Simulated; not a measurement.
# B2Co3Hf, r2SCANh: a self-consistent calculation at fixed positions

Program: an electronic-structure code (development build), plane waves with its own PAW datasets. The cell is strained, with displaced atoms. It was generated, and needn't be a real material.

## Input

Lengths are in Å, energies in eV and positions fractional. Keys for the starting density, mixing and convergence are left out.

```yaml
crystal:
  lattice:
    - [2.428013, 4.326575, 0.076805]
    - [-2.539251, 4.390798, -0.060987]
    - [0.086433, 0.005728, 3.144437]
  atoms:
    - { symbol: B, position: [0.261725, 0.300837, 0.021079] }
    - { symbol: B, position: [0.695994, 0.709307, 0.915918] }
    - { symbol: Co, position: [0.531132, 0.463784, 0.53428], spin: 3.0 }
    - { symbol: Co, position: [0.545733, 0.001474, 0.533773], spin: 3.0 }
    - { symbol: Co, position: [0.973281, 0.504329, 0.475204], spin: 3.0 }
    - { symbol: Hf, position: [0.007861, 0.973382, 0.940794] }
kpoints:
  mp_grid: { grid: [4, 4, 6], shift: [0, 0, 0] }
magnetization:
  spin_polarized: true
scf:
  occupations: { method: fermi_dirac, width: 0.0544 }
hamiltonian:
  pseudopotentials: { kind: paw }
  xc: r2scanh
basis:
  ecutwfc: 500
```

## Result

- Free energy: -31434.7626 eV per cell, -5239.1271 eV per atom (its zero depends on the PAW datasets)
- Energy extrapolated to zero smearing: -31434.7580 eV per cell
- Valence electrons: 83
- k-points at the start of the run: 52
- Spin: collinear
- Total spin moment of the cell: about 0.0 μB

Electrons near each atom are the smooth valence density's integral over a sphere (radii in Å: B 1.15, Co 1.39, Hf 1.40). The spheres may overlap, only waves up to 11 Å⁻¹ are summed, and the values aren't ionic charges. The spin moments are the program's own, from other spheres that don't overlap.

| Atom | Electrons | Spin moment, μB |
|---|---|---|
| B 1 | 2.96 | -0.01 |
| B 2 | 3.38 | 0.01 |
| Co 3 | 16.85 | 1.58 |
| Co 4 | 17.57 | -1.18 |
| Co 5 | 17.77 | 0.08 |
| Hf 6 | 23.91 | -0.14 |

Long-wave Fourier components of the smooth valence density, as its integral over the cell times exp(-iG·r), in electrons:

| h k l | d, Å | Re | Im |
|---|---|---|---|
| 0 1 0 | 4.360 | 5.31 | 0.52 |
| 1 1 0 | 4.358 | 3.38 | 4.81 |
| 1 0 0 | 4.264 | 6.24 | 8.29 |
| 0 0 1 | 3.141 | -18.8 | 10.6 |
| 0 1 -1 | 2.606 | 26.0 | -2.75 |
| 1 0 1 | 2.591 | 23.4 | -9.41 |
| 1 1 1 | 2.554 | 22.0 | 6.64 |
| 1 1 -1 | 2.542 | 24.7 | -7.57 |
| 1 2 0 | 2.535 | 5.42 | 6.20 |
| 0 1 1 | 2.494 | 23.3 | 11.7 |
| 1 -1 0 | 2.480 | 4.80 | -6.57 |
| 2 1 0 | 2.479 | 3.56 | -6.48 |
| 1 0 -1 | 2.471 | 25.1 | -6.82 |
| 0 2 0 | 2.180 | 41.1 | 8.16 |

This state isn't known to be the ground state.
